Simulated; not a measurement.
# B3LiCa4N6, PBE: a self-consistent calculation at fixed positions

Program: an electronic-structure code (development build), plane waves with its own PAW datasets. The cell matches entry 8103446 of the Crystallography Open Database, at 0.978 times its volume per atom.

## Input

Lengths are in Å, energies in eV and positions fractional. Keys for the starting density, mixing and convergence are left out.

```yaml
crystal:
  lattice:
    - [-3.531353, 3.531353, 3.531353]
    - [3.531353, -3.531353, 3.531353]
    - [3.531353, 3.531353, -3.531353]
  atoms:
    - { symbol: B, position: [0.0, 0.5, 0.5] }
    - { symbol: B, position: [0.5, 0.0, 0.5] }
    - { symbol: B, position: [0.5, 0.5, 0.0] }
    - { symbol: Li, position: [0.0, 0.0, 0.0] }
    - { symbol: Ca, position: [0.5, 0.5, 0.5] }
    - { symbol: Ca, position: [0.5, 0.0, 0.0] }
    - { symbol: Ca, position: [0.0, 0.0, 0.5] }
    - { symbol: Ca, position: [0.0, 0.5, 0.0] }
    - { symbol: "N", position: [0.0, 0.313, 0.313] }
    - { symbol: "N", position: [0.313, 0.0, 0.313] }
    - { symbol: "N", position: [0.0, 0.687, 0.687] }
    - { symbol: "N", position: [0.687, 0.0, 0.687] }
    - { symbol: "N", position: [0.313, 0.313, 0.0] }
    - { symbol: "N", position: [0.687, 0.687, 0.0] }
kpoints:
  mp_grid: { grid: [4, 4, 4], shift: [0.5, 0.5, 0.5] }
magnetization:
  spin_polarized: false
scf:
  occupations: { method: fermi_dirac }
  lower_state_search: "off"
hamiltonian:
  pseudopotentials: { kind: paw }
  xc: pbe
basis:
  ecutwfc: 420
```

## Result

- Free energy: -10259.8902 eV per cell, -732.8493 eV per atom (its zero depends on the PAW datasets)
- Energy extrapolated to zero smearing: -10259.8902 eV per cell
- Valence electrons: 82
- k-points at the start of the run: 6
- Spin: not polarised

Electrons near each atom are the smooth valence density's integral over a sphere (radii in Å: B 1.15, Li 1.40, Ca 1.40, N 1.02). The spheres may overlap, only waves up to 11 Å⁻¹ are summed, and the values aren't ionic charges.

| Atom | Electrons |
|---|---|
| B 1 | 4.61 |
| B 2 | 4.61 |
| B 3 | 4.61 |
| Li 4 | 3.20 |
| Ca 5 | 8.54 |
| Ca 6 | 8.54 |
| Ca 7 | 8.54 |
| Ca 8 | 8.54 |
| N 9 | 5.14 |
| N 10 | 5.14 |
| N 11 | 5.14 |
| N 12 | 5.14 |
| N 13 | 5.14 |
| N 14 | 5.14 |

Long-wave Fourier components of the smooth valence density, as its integral over the cell times exp(-iG·r), in electrons:

| h k l | d, Å | Re | Im |
|---|---|---|---|
| 0 0 1 | 4.994 | 2.41 | 0.00 |
| 0 1 0 | 4.994 | 2.41 | 0.00 |
| 0 1 -1 | 4.994 | 2.41 | 0.00 |
| 1 0 0 | 4.994 | 2.41 | 0.00 |
| 1 0 -1 | 4.994 | 2.41 | 0.00 |
| 1 -1 0 | 4.994 | 2.41 | 0.00 |
| 1 1 -1 | 3.531 | -8.38 | 0.00 |
| 1 -1 1 | 3.531 | -8.38 | 0.00 |
| 1 -1 -1 | 3.531 | -8.38 | 0.00 |
| 0 1 1 | 2.883 | -9.56 | 0.00 |
| 0 1 -2 | 2.883 | -9.56 | 0.00 |
| 0 2 -1 | 2.883 | -9.56 | 0.00 |
| 1 0 1 | 2.883 | -9.56 | 0.00 |
| 1 0 -2 | 2.883 | -9.56 | 0.00 |

This state isn't known to be the ground state.
